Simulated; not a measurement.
# VZn3, PBE: a self-consistent calculation at fixed positions

Program: an electronic-structure code (development build), plane waves with its own PAW datasets. The cell matches entry 1527225 of the Crystallography Open Database, at 1.036 times its volume per atom.

## Input

Lengths are in Å, energies in eV and positions fractional. Keys for the starting density, mixing and convergence are left out.

```yaml
crystal:
  lattice:
    - [3.893975, 0.0, 0.0]
    - [0.0, 3.893975, 0.0]
    - [0.0, 0.0, 3.893975]
  atoms:
    - { symbol: V, position: [0.0, 0.0, 0.0] }
    - { symbol: Zn, position: [0.0, 0.5, 0.5] }
    - { symbol: Zn, position: [0.5, 0.0, 0.5] }
    - { symbol: Zn, position: [0.5, 0.5, 0.0] }
kpoints:
  mp_grid: { grid: [5, 5, 5], shift: [0.0, 0.0, 0.0] }
magnetization:
  spin_polarized: false
scf:
  occupations: { method: fermi_dirac }
  lower_state_search: "off"
hamiltonian:
  pseudopotentials: { kind: paw }
  xc: pbe
basis:
  ecutwfc: 420
```

## Result

- Free energy: -12869.6723 eV per cell, -3217.4181 eV per atom (its zero depends on the PAW datasets)
- Energy extrapolated to zero smearing: -12869.6292 eV per cell
- Valence electrons: 49
- k-points at the start of the run: 10
- Spin: not polarised

Electrons near each atom are the smooth valence density's integral over a sphere (radii in Å: V 1.40, Zn 1.40). The spheres may overlap, only waves up to 11 Å⁻¹ are summed, and the values aren't ionic charges.

| Atom | Electrons |
|---|---|
| V 1 | 11.97 |
| Zn 2 | 11.43 |
| Zn 3 | 11.43 |
| Zn 4 | 11.43 |

Long-wave Fourier components of the smooth valence density, as its integral over the cell times exp(-iG·r), in electrons:

| h k l | d, Å | Re | Im |
|---|---|---|---|
| 0 0 1 | 3.894 | 0.25 | 0.00 |
| 0 1 0 | 3.894 | 0.25 | 0.00 |
| 1 0 0 | 3.894 | 0.25 | 0.00 |
| 0 1 1 | 2.753 | -0.30 | 0.00 |
| 0 1 -1 | 2.753 | -0.30 | 0.00 |
| 1 0 1 | 2.753 | -0.30 | 0.00 |
| 1 0 -1 | 2.753 | -0.30 | 0.00 |
| 1 1 0 | 2.753 | -0.30 | 0.00 |
| 1 -1 0 | 2.753 | -0.30 | 0.00 |
| 1 1 1 | 2.248 | 27.3 | 0.00 |
| 1 1 -1 | 2.248 | 27.3 | 0.00 |
| 1 -1 1 | 2.248 | 27.3 | 0.00 |
| 1 -1 -1 | 2.248 | 27.3 | 0.00 |
| 0 0 2 | 1.947 | 24.1 | 0.00 |

This state isn't known to be the ground state.
